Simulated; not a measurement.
# HInMn3, PBE: a self-consistent calculation at fixed positions

Program: an electronic-structure code (development build), plane waves with its own PAW datasets. The cell is a known structure type with other elements put in, then strained and with its atoms displaced. It was generated, and needn't be a real material.

## Input

Lengths are in Å, energies in eV and positions fractional. Keys for the starting density, mixing and convergence are left out.

```yaml
crystal:
  lattice:
    - [3.935404, -0.000791, -0.026529]
    - [-0.000791, 3.984884, -0.029498]
    - [-0.026529, -0.029498, 4.014242]
  atoms:
    - { symbol: H, position: [0.986636, 0.999901, 0.000918] }
    - { symbol: In, position: [0.470657, 0.497945, 0.494401] }
    - { symbol: Mn, position: [0.01175, 0.47402, 0.5056] }
    - { symbol: Mn, position: [0.507411, 0.999205, 0.497861] }
    - { symbol: Mn, position: [0.496753, 0.507923, 0.02499] }
kpoints:
  mp_grid: { grid: [5, 5, 5], shift: [0.5, 0.5, 0.0] }
magnetization:
  spin_polarized: false
scf:
  occupations: { method: fermi_dirac }
  lower_state_search: "off"
hamiltonian:
  pseudopotentials: { kind: paw }
  xc: pbe
basis:
  ecutwfc: 420
```

## Result

- Free energy: -17285.0931 eV per cell, -3457.0186 eV per atom (its zero depends on the PAW datasets)
- Energy extrapolated to zero smearing: -17284.9400 eV per cell
- Valence electrons: 59
- k-points at the start of the run: 63
- Spin: not polarised

Electrons near each atom are the smooth valence density's integral over a sphere (radii in Å: H 0.66, In 1.40, Mn 1.40). The spheres may overlap, only waves up to 11 Å⁻¹ are summed, and the values aren't ionic charges.

| Atom | Electrons |
|---|---|
| H 1 | 0.42 |
| In 2 | 15.27 |
| Mn 3 | 16.00 |
| Mn 4 | 15.59 |
| Mn 5 | 15.64 |

Long-wave Fourier components of the smooth valence density, as its integral over the cell times exp(-iG·r), in electrons:

| h k l | d, Å | Re | Im |
|---|---|---|---|
| 0 0 1 | 4.014 | -20.8 | -1.99 |
| 0 1 0 | 3.985 | -20.4 | -1.42 |
| 1 0 0 | 3.935 | -20.3 | -2.23 |
| 0 1 -1 | 2.849 | -2.41 | 0.84 |
| 1 0 -1 | 2.829 | -2.23 | -0.89 |
| 0 1 1 | 2.807 | -2.15 | 3.53 |
| 1 -1 0 | 2.801 | -2.14 | 4.83 |
| 1 1 0 | 2.799 | -2.41 | 0.68 |
| 1 0 1 | 2.791 | -2.33 | 3.73 |
| 1 1 -1 | 2.318 | 20.6 | 0.82 |
| 1 -1 1 | 2.298 | 20.3 | -4.51 |
| 1 -1 -1 | 2.296 | 20.1 | -1.08 |
| 1 1 1 | 2.275 | 20.3 | -2.61 |
| 0 0 2 | 2.007 | 27.3 | -2.31 |

This state isn't known to be the ground state.
